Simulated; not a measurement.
# Ti2Pt6, PBE with spin-orbit coupling: a self-consistent calculation at fixed positions

Program: an electronic-structure code (development build), plane waves with its own PAW datasets. The cell is strained, with displaced atoms. It was generated, and needn't be a real material.

## Input

Lengths are in Å, energies in eV and positions fractional. Keys for the starting density, mixing and convergence are left out.

```yaml
crystal:
  lattice:
    - [7.603038, -0.026318, 0.007383]
    - [-0.013159, 3.745417, 0.024986]
    - [0.003692, 0.024986, 3.772283]
  atoms:
    - { symbol: Ti, position: [0.01011, 0.024452, 0.00544] }
    - { symbol: Ti, position: [0.515317, 0.012387, 0.015209] }
    - { symbol: Pt, position: [0.999059, 0.505581, 0.47805] }
    - { symbol: Pt, position: [0.495995, 0.549664, 0.531009] }
    - { symbol: Pt, position: [0.227072, 0.016848, 0.514966] }
    - { symbol: Pt, position: [0.78448, 0.041513, 0.487185] }
    - { symbol: Pt, position: [0.252244, 0.499126, 0.024447] }
    - { symbol: Pt, position: [0.748265, 0.485227, 0.021606] }
kpoints:
  mp_grid: { grid: [3, 5, 5], shift: [0.0, 0.5, 0.5] }
magnetization:
  noncollinear: true
  spin_orbit: true
scf:
  occupations: { method: methfessel_paxton, width: 0.0374 }
hamiltonian:
  pseudopotentials: { kind: paw_fr }
  xc: pbe
basis:
  ecutwfc: 420
```

## Result

- Free energy: -80348.2338 eV per cell, -10043.5292 eV per atom (its zero depends on the PAW datasets)
- Energy extrapolated to zero smearing: -80348.2338 eV per cell
- Valence electrons: 132
- k-points at the start of the run: 38
- Spin: spinor wavefunctions, with every site's spin moment under 0.01 μB

Electrons near each atom are the smooth valence density's integral over a sphere (radii in Å: Ti 1.40, Pt 1.40). The spheres may overlap, only waves up to 11 Å⁻¹ are summed, and the values aren't ionic charges.

| Atom | Electrons |
|---|---|
| Ti 1 | 11.73 |
| Ti 2 | 11.32 |
| Pt 3 | 17.76 |
| Pt 4 | 17.35 |
| Pt 5 | 17.55 |
| Pt 6 | 17.66 |
| Pt 7 | 17.50 |
| Pt 8 | 17.55 |

Long-wave Fourier components of the smooth valence density, as its integral over the cell times exp(-iG·r), in electrons:

| h k l | d, Å | Re | Im |
|---|---|---|---|
| 1 0 0 | 7.603 | 5.55 | -0.18 |
| 2 0 0 | 3.801 | -7.28 | -0.12 |
| 0 0 1 | 3.772 | -8.58 | -3.94 |
| 0 1 0 | 3.745 | -8.62 | -3.52 |
| 1 0 1 | 3.382 | -2.65 | -2.87 |
| 1 0 -1 | 3.376 | -6.59 | 4.16 |
| 1 -1 0 | 3.369 | 1.07 | 4.77 |
| 1 1 0 | 3.350 | 6.79 | -4.66 |
| 2 0 1 | 2.680 | -6.83 | -1.66 |
| 2 -1 0 | 2.677 | -4.65 | -7.54 |
| 0 1 1 | 2.675 | -7.12 | -0.64 |
| 2 0 -1 | 2.675 | -7.55 | -6.27 |
| 2 1 0 | 2.659 | -3.90 | 4.41 |
| 0 1 -1 | 2.640 | -5.32 | -3.81 |

This state isn't known to be the ground state.
